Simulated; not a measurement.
# Cu2Bi4S8K2, PBE: a self-consistent calculation at fixed positions

Program: an electronic-structure code (development build), plane waves with its own PAW datasets. The cell is strained, with displaced atoms. It was generated, and needn't be a real material.

## Input

Lengths are in Å, energies in eV and positions fractional. Keys for the starting density, mixing and convergence are left out.

```yaml
crystal:
  lattice:
    - [4.084056, -0.002867, -0.000673]
    - [2.046929, -6.981061, -0.002548]
    - [0.002381, -0.004581, -14.46117]
  atoms:
    - { symbol: Cu, position: [0.229682, 0.716181, 0.522523] }
    - { symbol: Cu, position: [0.823808, 0.288196, 0.008495] }
    - { symbol: Bi, position: [0.388094, 0.245819, 0.814031] }
    - { symbol: Bi, position: [0.639118, 0.789972, 0.326398] }
    - { symbol: S, position: [0.180703, 0.511482, 0.366482] }
    - { symbol: S, position: [0.76729, 0.510921, 0.873573] }
    - { symbol: S, position: [0.303045, 0.459959, 0.6272] }
    - { symbol: S, position: [0.783464, 0.539446, 0.136832] }
    - { symbol: Bi, position: [0.668176, 0.720237, 0.692871] }
    - { symbol: Bi, position: [0.378832, 0.324713, 0.200679] }
    - { symbol: S, position: [0.048954, 0.920747, 0.776191] }
    - { symbol: S, position: [0.947876, 0.051109, 0.2978] }
    - { symbol: K, position: [0.10216, 0.788396, 0.995585] }
    - { symbol: K, position: [0.860131, 0.219604, 0.493194] }
    - { symbol: S, position: [0.324221, 0.181971, 0.027697] }
    - { symbol: S, position: [0.636193, 0.875395, 0.511502] }
kpoints:
  mp_grid: { grid: [5, 3, 2], shift: [0.5, 0.5, 0.0] }
magnetization:
  spin_polarized: false
scf:
  occupations: { method: fermi_dirac }
  lower_state_search: "off"
hamiltonian:
  pseudopotentials: { kind: paw }
  xc: pbe
basis:
  ecutwfc: 420
```

## Result

- Free energy: -73135.7538 eV per cell, -4570.9846 eV per atom (its zero depends on the PAW datasets)
- Energy extrapolated to zero smearing: -73135.7453 eV per cell
- Valence electrons: 164
- k-points at the start of the run: 16
- Spin: not polarised

Electrons near each atom are the smooth valence density's integral over a sphere (radii in Å: Cu 1.40, Bi 1.40, S 1.32, K 1.40). The spheres may overlap, only waves up to 11 Å⁻¹ are summed, and the values aren't ionic charges.

| Atom | Electrons |
|---|---|
| Cu 1 | 18.56 |
| Cu 2 | 18.86 |
| Bi 3 | 12.51 |
| Bi 4 | 12.68 |
| S 5 | 5.27 |
| S 6 | 5.21 |
| S 7 | 5.25 |
| S 8 | 5.28 |
| Bi 9 | 12.61 |
| Bi 10 | 12.66 |
| S 11 | 5.24 |
| S 12 | 5.27 |
| K 13 | 7.81 |
| K 14 | 7.86 |
| S 15 | 5.58 |
| S 16 | 5.38 |

Long-wave Fourier components of the smooth valence density, as its integral over the cell times exp(-iG·r), in electrons:

| h k l | d, Å | Re | Im |
|---|---|---|---|
| 0 0 1 | 14.461 | -2.46 | 0.90 |
| 0 0 2 | 7.231 | 13.1 | 0.28 |
| 0 1 0 | 6.980 | -14.5 | 1.26 |
| 0 1 1 | 6.287 | -11.3 | -42.8 |
| 0 1 -1 | 6.284 | 2.42 | -43.7 |
| 0 1 2 | 5.023 | 0.65 | 9.91 |
| 0 1 -2 | 5.020 | -3.76 | -11.9 |
| 0 0 3 | 4.820 | 3.71 | 1.54 |
| 0 1 3 | 3.968 | -0.15 | 3.62 |
| 0 1 -3 | 3.965 | 7.83 | 12.0 |
| 1 1 0 | 3.921 | 8.37 | 3.38 |
| 1 0 0 | 3.918 | -3.12 | 2.47 |
| 1 1 1 | 3.785 | 0.62 | -7.23 |
| 1 1 -1 | 3.784 | -3.60 | -9.85 |

This state isn't known to be the ground state.
